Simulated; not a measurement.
# Si2O4, a composed functional: a self-consistent calculation at fixed positions

Program: an electronic-structure code (development build), plane waves with its own PAW datasets. The cell matches entry 9012691 of the Crystallography Open Database, at 0.982 times its volume per atom.

## Input

Lengths are in Å, energies in eV and positions fractional. Keys for the starting density, mixing and convergence are left out.

```yaml
crystal:
  lattice:
    - [4.15248849, 0.0, 0.0]
    - [0.0, 4.15248849, 0.0]
    - [0.0, 0.0, 2.64966798]
  atoms:
    - { symbol: Si, position: [0.0, 0.0, 0.0] }
    - { symbol: Si, position: [0.5, 0.5, 0.5] }
    - { symbol: O, position: [0.30608, 0.30608, 0.0] }
    - { symbol: O, position: [0.19392, 0.80608, 0.5] }
    - { symbol: O, position: [0.69392, 0.69392, 0.0] }
    - { symbol: O, position: [0.80608, 0.19392, 0.5] }
kpoints:
  mp_grid: { grid: [4, 4, 7], shift: [0.0, 0.0, 0.5] }
magnetization:
  spin_polarized: false
scf:
  occupations: { method: fermi_dirac }
hamiltonian:
  pseudopotentials: { kind: paw }
  xc:
    exchange: { pbe: { weight: 1.0, kappa: 1.192, mu: 0.2204 } }
    correlation: { lda: 1.0 }
total_charge: -2
basis:
  ecutwfc: 420
```

## Result

- Free energy: -3576.8790 eV per cell, -596.1465 eV per atom (its zero depends on the PAW datasets)
- Energy extrapolated to zero smearing: -3576.8467 eV per cell
- Valence electrons: 34
- k-points at the start of the run: 24
- Spin: not polarised

Electrons near each atom are the smooth valence density's integral over a sphere (radii in Å: Si 1.40, O 0.95). The spheres may overlap, only waves up to 11 Å⁻¹ are summed, and the values aren't ionic charges.

| Atom | Electrons |
|---|---|
| Si 1 | 7.35 |
| Si 2 | 7.35 |
| O 3 | 6.21 |
| O 4 | 6.21 |
| O 5 | 6.21 |
| O 6 | 6.21 |

Long-wave Fourier components of the smooth valence density, as its integral over the cell times exp(-iG·r), in electrons:

| h k l | d, Å | Re | Im |
|---|---|---|---|
| 1 1 0 | 2.936 | 4.22 | 0.00 |
| 1 -1 0 | 2.936 | 4.22 | 0.00 |
| 0 1 1 | 2.234 | -4.23 | 0.00 |
| 0 1 -1 | 2.234 | -4.23 | 0.00 |
| 1 0 1 | 2.234 | -4.23 | 0.00 |
| 1 0 -1 | 2.234 | -4.23 | 0.00 |
| 0 2 0 | 2.076 | -9.71 | 0.00 |
| 2 0 0 | 2.076 | -9.71 | 0.00 |
| 1 1 1 | 1.967 | -10.9 | 0.00 |
| 1 1 -1 | 1.967 | -10.9 | 0.00 |
| 1 -1 1 | 1.967 | 10.9 | 0.00 |
| 1 -1 -1 | 1.967 | 10.9 | 0.00 |
| 1 2 0 | 1.857 | 7.05 | 0.00 |
| 1 -2 0 | 1.857 | -7.05 | 0.00 |

This state isn't known to be the ground state.
